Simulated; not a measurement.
# Ru2SrCo2, PBE with spin-orbit coupling: a self-consistent calculation at fixed positions

Program: an electronic-structure code (development build), plane waves with its own PAW datasets. The cell is a known structure type with other elements put in, then strained and with its atoms displaced. It was generated, and needn't be a real material.

## Input

Lengths are in Å, energies in eV and positions fractional. Keys for the starting density, mixing and convergence are left out.

```yaml
crystal:
  lattice:
    - [-0.019969, 3.632322, 0.012547]
    - [3.673004, -0.019969, 0.000344]
    - [1.825992, 1.786979, -5.683675]
  atoms:
    - { symbol: Ru, position: [0.359884, 0.321708, 0.29632], spin: 2, spin_axis: [0.29303, 0.28677, -0.91209] }
    - { symbol: Ru, position: [0.648795, 0.636463, 0.696074], spin: 2, spin_axis: [0.29303, 0.28677, -0.91209] }
    - { symbol: Sr, position: [0.995528, 0.996062, 0.008235] }
    - { symbol: Co, position: [0.754789, 0.258791, 0.497049], spin: 3, spin_axis: [0.29303, 0.28677, -0.91209] }
    - { symbol: Co, position: [0.251239, 0.745541, 0.494903], spin: 3, spin_axis: [0.29303, 0.28677, -0.91209] }
kpoints:
  mp_grid: { grid: [5, 5, 3], shift: [0.0, 0.5, 0.5] }
magnetization:
  noncollinear: true
  spin_orbit: true
scf:
  occupations: { method: fermi_dirac, width: 0.072 }
hamiltonian:
  pseudopotentials: { kind: paw_fr }
  xc: pbe
basis:
  ecutwfc: 420
```

## Result

- Free energy: -25552.2251 eV per cell, -5110.4450 eV per atom (its zero depends on the PAW datasets)
- Energy extrapolated to zero smearing: -25552.1601 eV per cell
- Valence electrons: 76
- k-points at the start of the run: 75
- Spin: spinor wavefunctions, with every site's spin moment under 0.01 μB

Electrons near each atom are the smooth valence density's integral over a sphere (radii in Å: Ru 1.40, Sr 1.40, Co 1.39). The spheres may overlap, only waves up to 11 Å⁻¹ are summed, and the values aren't ionic charges.

| Atom | Electrons |
|---|---|
| Ru 1 | 15.97 |
| Ru 2 | 15.94 |
| Sr 3 | 8.23 |
| Co 4 | 18.26 |
| Co 5 | 18.28 |

Long-wave Fourier components of the smooth valence density, as its integral over the cell times exp(-iG·r), in electrons:

| h k l | d, Å | Re | Im |
|---|---|---|---|
| 0 0 1 | 5.690 | -31.7 | -1.39 |
| 0 1 0 | 3.496 | -7.54 | -1.44 |
| 0 1 1 | 3.495 | -6.68 | -2.26 |
| 1 0 0 | 3.467 | -7.63 | 0.51 |
| 1 0 1 | 3.453 | -7.16 | -0.09 |
| 0 0 2 | 2.845 | 14.0 | 0.08 |
| 0 1 -1 | 2.639 | 20.9 | 2.00 |
| 0 1 2 | 2.638 | 18.2 | 2.47 |
| 1 0 -1 | 2.632 | 19.7 | -0.50 |
| 1 0 2 | 2.615 | 20.5 | 0.07 |
| 1 -1 0 | 2.597 | -2.94 | -2.53 |
| 1 1 1 | 2.569 | -2.91 | 2.30 |
| 1 -1 -1 | 2.367 | 21.7 | 0.12 |
| 1 -1 1 | 2.358 | 19.3 | 1.04 |

This state isn't known to be the ground state.
